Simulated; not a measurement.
# Te4Sc4, BLYP with spin-orbit coupling: a self-consistent calculation at fixed positions

Program: an electronic-structure code (development build), plane waves with its own PAW datasets. The cell is strained, with displaced atoms. It was generated, and needn't be a real material.

## Input

Lengths are in Å, energies in eV and positions fractional. Keys for the starting density, mixing and convergence are left out.

```yaml
crystal:
  lattice:
    - [4.120243, 0.059979, 0.044828]
    - [-2.008178, 3.663393, 0.017759]
    - [0.148833, 0.154011, 13.63142]
  atoms:
    - { symbol: Te, position: [0.328022, 0.645321, 0.240794] }
    - { symbol: Te, position: [0.675948, 0.338725, 0.743279] }
    - { symbol: Te, position: [0.987602, 0.009095, 0.991441] }
    - { symbol: Te, position: [0.984871, 0.993988, 0.497672] }
    - { symbol: Sc, position: [0.294479, 0.651693, 0.61345] }
    - { symbol: Sc, position: [0.667028, 0.339196, 0.122922] }
    - { symbol: Sc, position: [0.3237, 0.673635, 0.876465] }
    - { symbol: Sc, position: [0.678664, 0.359244, 0.38238] }
kpoints:
  mp_grid: { grid: [5, 5, 2], shift: [0.5, 0.0, 0.5] }
magnetization:
  noncollinear: true
  spin_orbit: true
scf:
  occupations: { method: fermi_dirac }
hamiltonian:
  pseudopotentials: { kind: paw_fr }
  xc: blyp
basis:
  ecutwfc: 420
```

## Result

- Free energy: -36576.0941 eV per cell, -4572.0118 eV per atom (its zero depends on the PAW datasets)
- Energy extrapolated to zero smearing: -36576.0058 eV per cell
- Valence electrons: 108
- k-points at the start of the run: 25
- Spin: spinor wavefunctions, with every site's spin moment under 0.01 μB

Electrons near each atom are the smooth valence density's integral over a sphere (radii in Å: Te 1.40, Sc 1.40). The spheres may overlap, only waves up to 11 Å⁻¹ are summed, and the values aren't ionic charges.

| Atom | Electrons |
|---|---|
| Te 1 | 14.31 |
| Te 2 | 14.30 |
| Te 3 | 14.35 |
| Te 4 | 14.39 |
| Sc 5 | 9.58 |
| Sc 6 | 9.55 |
| Sc 7 | 9.54 |
| Sc 8 | 9.54 |

Long-wave Fourier components of the smooth valence density, as its integral over the cell times exp(-iG·r), in electrons:

| h k l | d, Å | Re | Im |
|---|---|---|---|
| 0 0 1 | 13.627 | -0.48 | 0.44 |
| 0 0 2 | 6.813 | 2.72 | -0.85 |
| 0 0 3 | 4.542 | -2.62 | 1.68 |
| 0 1 0 | 3.692 | -6.86 | -0.24 |
| 1 0 0 | 3.641 | -0.31 | 1.38 |
| 0 1 1 | 3.583 | 2.68 | 1.74 |
| 1 -1 0 | 3.554 | -3.75 | 1.28 |
| 0 1 -1 | 3.544 | -0.10 | -2.28 |
| 1 0 1 | 3.543 | -2.53 | 0.89 |
| 1 0 -1 | 3.492 | 0.23 | -2.52 |
| 1 -1 1 | 3.446 | 2.41 | -0.31 |
| 1 -1 -1 | 3.432 | -2.19 | 4.16 |
| 0 0 4 | 3.407 | 13.8 | 6.27 |
| 0 1 2 | 3.276 | 29.8 | 3.35 |

This state isn't known to be the ground state.
